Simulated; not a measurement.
# H8Ba4, a composed functional: a self-consistent calculation at fixed positions

Program: an electronic-structure code (development build), plane waves with its own PAW datasets. The cell is strained, with displaced atoms. It was generated, and needn't be a real material.

## Input

Lengths are in Å, energies in eV and positions fractional. Keys for the starting density, mixing and convergence are left out.

```yaml
crystal:
  lattice:
    - [6.739459, 0.006595, -0.001339]
    - [0.004047, 4.131677, 0.002012]
    - [-0.001549, 0.003792, 7.79415]
  atoms:
    - { symbol: H, position: [0.017566, 0.235994, 0.130468] }
    - { symbol: H, position: [0.481254, 0.671874, 0.682717] }
    - { symbol: H, position: [0.500123, 0.270717, 0.30241] }
    - { symbol: H, position: [0.946743, 0.861443, 0.850524] }
    - { symbol: Ba, position: [0.29961, 0.221822, 0.893472] }
    - { symbol: Ba, position: [0.242705, 0.741992, 0.410252] }
    - { symbol: Ba, position: [0.779486, 0.26106, 0.616222] }
    - { symbol: Ba, position: [0.758124, 0.754971, 0.134105] }
    - { symbol: H, position: [0.626765, 0.122085, 0.955304] }
    - { symbol: H, position: [0.804818, 0.717183, 0.417706] }
    - { symbol: H, position: [0.142302, 0.224458, 0.559198] }
    - { symbol: H, position: [0.346083, 0.741695, 0.059792] }
kpoints:
  mp_grid: { grid: [3, 4, 3], shift: [0.0, 0.0, 0.0] }
magnetization:
  spin_polarized: false
scf:
  occupations: { method: cold, width: 0.1488 }
  lower_state_search: "off"
hamiltonian:
  pseudopotentials: { kind: paw }
  xc: { exchange: { slater: 0.88, rpbe: 0.12 }, correlation: lyp }
basis:
  ecutwfc: 420
```

## Result

- Free energy: -23084.3010 eV per cell, -1923.6918 eV per atom (its zero depends on the PAW datasets)
- Energy extrapolated to zero smearing: -23084.3010 eV per cell
- Valence electrons: 48
- k-points at the start of the run: 19
- Spin: not polarised

Electrons near each atom are the smooth valence density's integral over a sphere (radii in Å: H 0.66, Ba 1.40). The spheres may overlap, only waves up to 11 Å⁻¹ are summed, and the values aren't ionic charges.

| Atom | Electrons |
|---|---|
| H 1 | 0.58 |
| H 2 | 0.59 |
| H 3 | 0.57 |
| H 4 | 0.57 |
| Ba 5 | 7.39 |
| Ba 6 | 7.34 |
| Ba 7 | 7.35 |
| Ba 8 | 7.41 |
| H 9 | 0.65 |
| H 10 | 0.65 |
| H 11 | 0.64 |
| H 12 | 0.62 |

Long-wave Fourier components of the smooth valence density, as its integral over the cell times exp(-iG·r), in electrons:

| h k l | d, Å | Re | Im |
|---|---|---|---|
| 0 0 1 | 7.794 | -0.40 | -0.13 |
| 1 0 0 | 6.739 | -0.58 | 0.41 |
| 1 0 -1 | 5.099 | -3.62 | 0.87 |
| 1 0 1 | 5.097 | -1.65 | -0.50 |
| 0 1 0 | 4.132 | 1.19 | 0.04 |
| 0 0 2 | 3.897 | 4.28 | -0.69 |
| 0 1 1 | 3.652 | 12.8 | -0.08 |
| 0 1 -1 | 3.649 | -8.03 | -1.74 |
| 1 1 0 | 3.526 | 0.04 | 0.27 |
| 1 -1 0 | 3.519 | 0.90 | -0.72 |
| 1 0 -2 | 3.374 | -13.0 | -0.67 |
| 1 0 2 | 3.373 | 13.9 | -4.89 |
| 2 0 0 | 3.370 | -13.6 | 4.13 |
| 1 1 1 | 3.213 | -8.99 | 3.30 |

This state isn't known to be the ground state.
